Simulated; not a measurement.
# Cu2Na2N2, PBE with spin-orbit coupling: a self-consistent calculation at fixed positions

Program: an electronic-structure code (development build), plane waves with its own PAW datasets. The cell is a known structure type with other elements put in, at an estimated volume. It was generated, and needn't be a real material.

## Input

Lengths are in Å, energies in eV and positions fractional. Keys for the starting density, mixing and convergence are left out.

```yaml
crystal:
  lattice:
    - [1.523944, 2.639544, 0.0]
    - [-1.523944, 2.639544, 0.0]
    - [0.0, 0.0, 9.967358]
  atoms:
    - { symbol: Cu, position: [0.0, 0.0, 4.0e-05], spin: 1, spin_axis: [0.0, 0.0, 1.0] }
    - { symbol: Cu, position: [0.0, 0.0, 0.50004], spin: 1, spin_axis: [0.0, 0.0, 1.0] }
    - { symbol: Na, position: [0.3333, 0.3334, 0.2466] }
    - { symbol: Na, position: [0.6666, 0.6667, 0.7466] }
    - { symbol: "N", position: [0.6667, 0.6666, 0.098] }
    - { symbol: "N", position: [0.3334, 0.3333, 0.598] }
kpoints:
  mp_grid: { grid: [7, 7, 2], shift: [0.0, 0.0, 0.0] }
magnetization:
  noncollinear: true
  spin_orbit: true
scf:
  occupations: { method: fermi_dirac }
hamiltonian:
  pseudopotentials: { kind: paw_fr }
  xc: pbe
basis:
  ecutwfc: 420
```

## Result

- Free energy: -16988.3575 eV per cell, -2831.3929 eV per atom (its zero depends on the PAW datasets)
- Energy extrapolated to zero smearing: -16988.2973 eV per cell
- Valence electrons: 66
- k-points at the start of the run: 56
- Spin: spinor wavefunctions, with every site's spin moment under 0.01 μB

Electrons near each atom are the smooth valence density's integral over a sphere (radii in Å: Cu 1.40, Na 1.40, N 1.02). The spheres may overlap, only waves up to 11 Å⁻¹ are summed, and the values aren't ionic charges.

| Atom | Electrons |
|---|---|
| Cu 1 | 18.79 |
| Cu 2 | 18.79 |
| Na 3 | 8.55 |
| Na 4 | 8.55 |
| N 5 | 4.68 |
| N 6 | 4.68 |

Long-wave Fourier components of the smooth valence density, as its integral over the cell times exp(-iG·r), in electrons:

| h k l | d, Å | Re | Im |
|---|---|---|---|
| 0 0 2 | 4.984 | 21.3 | -9.13 |
| 0 1 0 | 2.639 | 17.8 | 0.00 |
| 1 0 0 | 2.639 | 17.8 | 0.00 |
| 1 1 0 | 2.639 | 17.8 | 0.00 |
| 0 1 1 | 2.552 | -7.80 | 3.85 |
| 0 1 -1 | 2.552 | 7.80 | 3.84 |
| 1 0 1 | 2.552 | -7.80 | 3.84 |
| 1 0 -1 | 2.552 | 7.80 | 3.85 |
| 1 1 1 | 2.552 | 7.80 | -3.85 |
| 1 1 -1 | 2.552 | -7.80 | -3.85 |
| 0 0 4 | 2.492 | 34.1 | -2.25 |
| 0 1 2 | 2.333 | 30.4 | 2.64 |
| 0 1 -2 | 2.333 | 30.4 | -2.64 |
| 1 0 2 | 2.333 | 30.4 | 2.64 |

This state isn't known to be the ground state.
